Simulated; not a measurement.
# Nd2I2, PBE: a self-consistent calculation at fixed positions

Program: an electronic-structure code (development build), plane waves with its own PAW datasets. The cell is disordered. It was generated, and needn't be a real material.

## Input

Lengths are in Å, energies in eV and positions fractional. Keys for the starting density, mixing and convergence are left out.

```yaml
crystal:
  lattice:
    - [5.597055, -0.138643, -0.446611]
    - [-0.184485, 5.407924, 0.248959]
    - [-0.025356, 0.284192, 5.454236]
  atoms:
    - { symbol: Nd, position: [0.70816, 0.601586, 0.878181] }
    - { symbol: Nd, position: [0.237568, 0.630106, 0.345195] }
    - { symbol: I, position: [0.334268, 0.094645, 0.739101] }
    - { symbol: I, position: [0.766764, 0.028148, 0.368309] }
kpoints:
  mp_grid: { grid: [3, 4, 4], shift: [0.0, 0.0, 0.5] }
magnetization:
  spin_polarized: false
scf:
  occupations: { method: fermi_dirac }
  lower_state_search: "off"
hamiltonian:
  pseudopotentials: { kind: paw }
  xc: pbe
basis:
  ecutwfc: 420
```

## Result

- Free energy: -29686.2331 eV per cell, -7421.5583 eV per atom (its zero depends on the PAW datasets)
- Energy extrapolated to zero smearing: -29685.4843 eV per cell
- Valence electrons: 62
- k-points at the start of the run: 24
- Spin: not polarised

Electrons near each atom are the smooth valence density's integral over a sphere (radii in Å: Nd 1.40, I 1.40). The spheres may overlap, only waves up to 11 Å⁻¹ are summed, and the values aren't ionic charges.

| Atom | Electrons |
|---|---|
| Nd 1 | 11.49 |
| Nd 2 | 11.49 |
| I 3 | 15.10 |
| I 4 | 15.08 |

Long-wave Fourier components of the smooth valence density, as its integral over the cell times exp(-iG·r), in electrons:

| h k l | d, Å | Re | Im |
|---|---|---|---|
| 1 0 0 | 5.588 | -7.74 | 1.51 |
| 0 0 1 | 5.418 | -8.92 | 2.34 |
| 0 1 0 | 5.383 | 9.86 | 3.72 |
| 1 0 -1 | 4.055 | -9.38 | 12.8 |
| 0 1 1 | 4.010 | -3.69 | 3.45 |
| 1 -1 0 | 3.986 | -0.02 | 0.07 |
| 1 1 0 | 3.776 | -4.90 | 4.76 |
| 1 0 1 | 3.743 | 4.57 | -6.04 |
| 0 1 -1 | 3.652 | -16.7 | 0.76 |
| 1 -1 -1 | 3.423 | -18.5 | -23.3 |
| 1 1 1 | 3.114 | 14.7 | -31.0 |
| 1 1 -1 | 3.081 | -26.1 | 3.16 |
| 1 -1 1 | 3.034 | 31.1 | -2.35 |
| 2 0 0 | 2.794 | -24.8 | 6.27 |

This state isn't known to be the ground state.
